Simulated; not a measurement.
# Se5In2Tl3, r2SCAN with spin-orbit coupling: a self-consistent calculation at fixed positions

Program: an electronic-structure code (development build), plane waves with its own PAW datasets. The cell is a crystal's, with a point defect. It was generated, and needn't be a real material.

## Input

Lengths are in Å, energies in eV and positions fractional. Keys for the starting density, mixing and convergence are left out.

```yaml
crystal:
  lattice:
    - [4.414401, 0.032073, -0.023313]
    - [-2.179424, 3.857629, 0.00665]
    - [-0.113854, -0.028232, 21.122733]
  atoms:
    - { symbol: Se, position: [0.970481, 0.938471, 0.341556] }
    - { symbol: In, position: [0.288067, 0.607111, 0.047495] }
    - { symbol: In, position: [0.663274, 0.275858, 0.416697] }
    - { symbol: Se, position: [0.31026, 0.616057, 0.190891] }
    - { symbol: Tl, position: [0.035603, 0.035754, 0.790966] }
    - { symbol: Tl, position: [0.365257, 0.7573, 0.622198] }
    - { symbol: Se, position: [0.074327, 0.080588, 0.673191] }
    - { symbol: Se, position: [0.357044, 0.706342, 0.837266] }
    - { symbol: Se, position: [0.370161, 0.681178, 0.500331] }
    - { symbol: Tl, position: [0.024267, 0.035706, 0.223593] }
kpoints:
  mp_grid: { grid: [5, 5, 1], shift: [0.5, 0.0, 0.0] }
magnetization:
  noncollinear: true
  spin_orbit: true
scf:
  occupations: { method: fermi_dirac }
hamiltonian:
  pseudopotentials: { kind: paw_fr }
  xc: r2scan
basis:
  ecutwfc: 500
```

## Result

- Free energy: -72855.8141 eV per cell, -7285.5814 eV per atom (its zero depends on the PAW datasets)
- Energy extrapolated to zero smearing: -72855.7287 eV per cell
- Valence electrons: 145
- k-points at the start of the run: 13
- Spin: spinor wavefunctions, with every site's spin moment under 0.01 μB

Electrons near each atom are the smooth valence density's integral over a sphere (radii in Å: Se 1.40, In 1.40, Tl 1.40). The spheres may overlap, only waves up to 11 Å⁻¹ are summed, and the values aren't ionic charges.

| Atom | Electrons |
|---|---|
| Se 1 | 14.98 |
| In 2 | 11.22 |
| In 3 | 11.16 |
| Se 4 | 15.15 |
| Tl 5 | 11.34 |
| Tl 6 | 11.34 |
| Se 7 | 15.11 |
| Se 8 | 14.93 |
| Se 9 | 14.90 |
| Tl 10 | 11.47 |

Long-wave Fourier components of the smooth valence density, as its integral over the cell times exp(-iG·r), in electrons:

| h k l | d, Å | Re | Im |
|---|---|---|---|
| 0 0 1 | 21.122 | -20.5 | -2.00 |
| 0 0 2 | 10.561 | -23.5 | -1.73 |
| 0 0 3 | 7.041 | -12.1 | -6.48 |
| 0 0 4 | 5.280 | -5.39 | 1.22 |
| 0 0 5 | 4.224 | 23.7 | -28.8 |
| 0 1 0 | 3.873 | 13.2 | 32.1 |
| 1 0 0 | 3.859 | 6.83 | -44.6 |
| 0 1 -1 | 3.812 | -11.5 | -4.43 |
| 1 -1 0 | 3.812 | 8.27 | 39.6 |
| 0 1 1 | 3.808 | -15.4 | 12.9 |
| 1 0 -1 | 3.803 | -10.1 | -5.85 |
| 1 0 1 | 3.789 | 11.2 | -13.9 |
| 1 -1 -1 | 3.756 | 1.40 | 9.80 |
| 1 -1 1 | 3.746 | -6.41 | 6.39 |

This state isn't known to be the ground state.
